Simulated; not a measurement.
# Be8Fe4, a composed functional: a self-consistent calculation at fixed positions

Program: an electronic-structure code (development build), plane waves with its own PAW datasets. The cell is a slab in vacuum. It was generated, and needn't be a real material.

## Input

Lengths are in Å, energies in eV and positions fractional. Keys for the starting density, mixing and convergence are left out.

```yaml
crystal:
  lattice:
    - [4.113948, 0.0, 0.0]
    - [-2.107961, -3.527351, 0.0]
    - [0.0, 0.0, 22.79164237]
  atoms:
    - { symbol: Be, position: [0.649068, 0.872641, 0.61305759] }
    - { symbol: Be, position: [0.769339, 0.180897, 0.47537412] }
    - { symbol: Be, position: [0.1417, 0.338229, 0.62705628] }
    - { symbol: Be, position: [0.349748, 0.153295, 0.47645872] }
    - { symbol: Be, position: [0.019852, 0.759926, 0.61436861] }
    - { symbol: Be, position: [0.844408, 0.676377, 0.47634173] }
    - { symbol: Be, position: [0.915421, 0.965751, 0.55195226] }
    - { symbol: Be, position: [0.063099, 0.003901, 0.39838581] }
    - { symbol: Fe, position: [0.611318, 0.352922, 0.56506799] }
    - { symbol: Fe, position: [0.388727, 0.731797, 0.42883456] }
    - { symbol: Fe, position: [0.721227, 0.323002, 0.37294373] }
    - { symbol: Fe, position: [0.35844, 0.71095, 0.52236996] }
kpoints:
  mp_grid: { grid: [5, 5, 1], shift: [0.5, 0.5, 0.0] }
magnetization:
  spin_polarized: false
scf:
  occupations: { method: methfessel_paxton, width: 0.0714 }
  lower_state_search: "off"
hamiltonian:
  pseudopotentials: { kind: paw }
  xc: { exchange: { rpbe: 0.58, rpw86: 0.42 }, correlation: lda }
efield:
  axis: 3
  dipole_correction: true
basis:
  ecutwfc: 420
```

## Result

- Free energy: -18857.0828 eV per cell, -1571.4236 eV per atom (its zero depends on the PAW datasets)
- Energy extrapolated to zero smearing: -18857.0819 eV per cell
- Valence electrons: 80
- k-points at the start of the run: 13
- Spin: not polarised

Electrons near each atom are the smooth valence density's integral over a sphere (radii in Å: Be 1.31, Fe 1.40). The spheres may overlap, only waves up to 11 Å⁻¹ are summed, and the values aren't ionic charges.

| Atom | Electrons |
|---|---|
| Be 1 | 2.73 |
| Be 2 | 3.14 |
| Be 3 | 2.11 |
| Be 4 | 3.10 |
| Be 5 | 2.67 |
| Be 6 | 2.87 |
| Be 7 | 3.08 |
| Be 8 | 2.12 |
| Fe 9 | 16.30 |
| Fe 10 | 16.31 |
| Fe 11 | 15.39 |
| Fe 12 | 16.56 |

Long-wave Fourier components of the smooth valence density, as its integral over the cell times exp(-iG·r), in electrons:

| h k l | d, Å | Re | Im |
|---|---|---|---|
| 0 0 1 | 22.792 | -69.3 | -7.15 |
| 0 0 2 | 11.396 | 42.8 | 8.79 |
| 0 0 3 | 7.597 | -13.2 | -2.95 |
| 0 0 4 | 5.698 | -7.66 | -7.64 |
| 0 0 5 | 4.558 | 15.0 | 17.3 |
| 0 0 6 | 3.799 | -12.2 | -21.2 |
| 1 -1 0 | 3.576 | -23.1 | 0.06 |
| 1 -1 1 | 3.533 | 21.3 | 6.86 |
| 1 -1 -1 | 3.533 | 17.7 | -10.9 |
| 1 0 0 | 3.531 | -26.7 | 3.67 |
| 0 1 0 | 3.527 | -14.8 | 3.79 |
| 1 0 1 | 3.490 | 27.7 | 0.91 |
| 1 0 -1 | 3.490 | 21.5 | -1.49 |
| 0 1 1 | 3.486 | 11.6 | -5.46 |

This state isn't known to be the ground state.
